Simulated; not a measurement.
# Rh, a composed functional: a self-consistent calculation at fixed positions

Program: an electronic-structure code (development build), plane waves with its own PAW datasets. The system is an isolated atom, molecule or cluster in a periodic box.

## Input

Lengths are in Å, energies in eV and positions fractional. Keys for the starting density, mixing and convergence are left out.

```yaml
crystal:
  lattice:
    - [9.2127, 0.0, 0.0]
    - [0.0, 9.279283, 0.0]
    - [0.0, 0.0, 9.646224]
  atoms:
    - { symbol: Rh, position: [0.5, 0.5, 0.5], spin: 3.0 }
kpoints:
  mp_grid: { grid: [1, 1, 1], shift: [0, 0, 0] }
magnetization:
  spin_polarized: true
scf:
  occupations: { method: gaussian, width: 0.1632 }
hamiltonian:
  pseudopotentials: { kind: paw }
  xc:
    exchange: pbe
    correlation: pbe
    exx: { coeff: 0.438, omega: 0.315 }
basis:
  ecutwfc: 420
```

## Result

- Free energy: -6402.4532 eV per cell, -6402.4532 eV per atom (its zero depends on the PAW datasets)
- Energy extrapolated to zero smearing: -6402.4532 eV per cell
- Valence electrons: 17
- k-points at the start of the run: 1
- Spin: collinear
- Total spin moment of the cell: about 3.0 μB

Electrons near each atom are the smooth valence density's integral over a sphere (radii in Å: Rh 1.40). The spheres may overlap, only waves up to 11 Å⁻¹ are summed, and the values aren't ionic charges. The spin moments are the program's own, from other spheres that don't overlap.

| Atom | Electrons | Spin moment, μB |
|---|---|---|
| Rh 1 | 15.61 | 2.99 |

Long-wave Fourier components of the smooth valence density, as its integral over the cell times exp(-iG·r), in electrons:

| h k l | d, Å | Re | Im |
|---|---|---|---|
| 0 0 1 | 9.646 | -16.1 | 0.00 |
| 0 1 0 | 9.279 | -16.1 | 0.00 |
| 1 0 0 | 9.213 | -16.0 | 0.00 |
| 0 1 1 | 6.687 | 15.3 | 0.00 |
| 0 1 -1 | 6.687 | 15.3 | 0.00 |
| 1 0 1 | 6.662 | 15.2 | 0.00 |
| 1 0 -1 | 6.662 | 15.2 | 0.00 |
| 1 1 0 | 6.538 | 15.2 | 0.00 |
| 1 -1 0 | 6.538 | 15.2 | 0.00 |
| 1 1 1 | 5.412 | -14.5 | 0.00 |
| 1 1 -1 | 5.412 | -14.5 | 0.00 |
| 1 -1 1 | 5.412 | -14.5 | 0.00 |
| 1 -1 -1 | 5.412 | -14.5 | 0.00 |
| 0 0 2 | 4.823 | 13.9 | 0.00 |

A later search on this cell and these settings reached a state 245 meV per atom lower, so the state above isn't the ground state.
